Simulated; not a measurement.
# SbIn2Na3O6, a composed functional: a self-consistent calculation at fixed positions

Program: an electronic-structure code (development build), plane waves with its own PAW datasets. The cell is a known structure type with other elements put in, at an estimated volume. It was generated, and needn't be a real material.

## Input

Lengths are in Å, energies in eV and positions fractional. Keys for the starting density, mixing and convergence are left out.

```yaml
crystal:
  lattice:
    - [2.852325, 4.927564, 0.0]
    - [2.852325, -4.927564, 0.0]
    - [1.930594, 0.0, -5.611504]
  atoms:
    - { symbol: Sb, position: [0.0, 0.0, 0.0] }
    - { symbol: In, position: [0.6664, 0.3336, 0.0] }
    - { symbol: In, position: [0.3336, 0.6664, 0.0] }
    - { symbol: Na, position: [0.5, 0.5, 0.5] }
    - { symbol: Na, position: [0.8328, 0.1672, 0.5] }
    - { symbol: Na, position: [0.1672, 0.8328, 0.5] }
    - { symbol: O, position: [0.6316, 0.943, 0.2094] }
    - { symbol: O, position: [0.057, 0.3684, 0.7906] }
    - { symbol: O, position: [0.3684, 0.057, 0.7906] }
    - { symbol: O, position: [0.943, 0.6316, 0.2094] }
    - { symbol: O, position: [0.7579, 0.7579, 0.8039] }
    - { symbol: O, position: [0.2421, 0.2421, 0.1961] }
kpoints:
  mp_grid: { grid: [4, 4, 3], shift: [0.5, 0.5, 0.0] }
magnetization:
  spin_polarized: false
scf:
  occupations: { method: fermi_dirac }
  lower_state_search: "off"
hamiltonian:
  pseudopotentials: { kind: paw }
  xc: { exchange: { rpw86: 0.44, b88: 0.56 }, correlation: lyp }
basis:
  ecutwfc: 420
```

## Result

- Free energy: -25674.3747 eV per cell, -2139.5312 eV per atom (its zero depends on the PAW datasets)
- Energy extrapolated to zero smearing: -25674.3514 eV per cell
- Valence electrons: 104
- k-points at the start of the run: 16
- Spin: not polarised

Electrons near each atom are the smooth valence density's integral over a sphere (radii in Å: Sb 1.40, In 1.40, Na 1.40, O 0.95). The spheres may overlap, only waves up to 11 Å⁻¹ are summed, and the values aren't ionic charges.

| Atom | Electrons |
|---|---|
| Sb 1 | 13.55 |
| In 2 | 11.50 |
| In 3 | 11.50 |
| Na 4 | 8.35 |
| Na 5 | 8.38 |
| Na 6 | 8.38 |
| O 7 | 5.68 |
| O 8 | 5.68 |
| O 9 | 5.68 |
| O 10 | 5.68 |
| O 11 | 5.70 |
| O 12 | 5.70 |

Long-wave Fourier components of the smooth valence density, as its integral over the cell times exp(-iG·r), in electrons:

| h k l | d, Å | Re | Im |
|---|---|---|---|
| 0 0 1 | 5.612 | 19.1 | 0.00 |
| 1 -1 0 | 4.928 | 4.24 | 0.00 |
| 0 1 0 | 4.732 | 4.85 | 0.00 |
| 1 0 0 | 4.732 | 4.85 | 0.00 |
| 0 1 1 | 4.267 | 3.51 | 0.00 |
| 1 0 1 | 4.267 | 3.51 | 0.00 |
| 1 -1 1 | 3.703 | 2.94 | 0.00 |
| 1 -1 -1 | 3.703 | 2.94 | 0.00 |
| 0 1 -1 | 3.196 | 0.99 | 0.00 |
| 1 0 -1 | 3.196 | 0.99 | 0.00 |
| 1 1 1 | 2.815 | 3.15 | 0.00 |
| 0 0 2 | 2.806 | 20.1 | 0.00 |
| 1 -2 0 | 2.806 | -0.41 | 0.00 |
| 2 -1 0 | 2.806 | -0.41 | 0.00 |

This state isn't known to be the ground state.
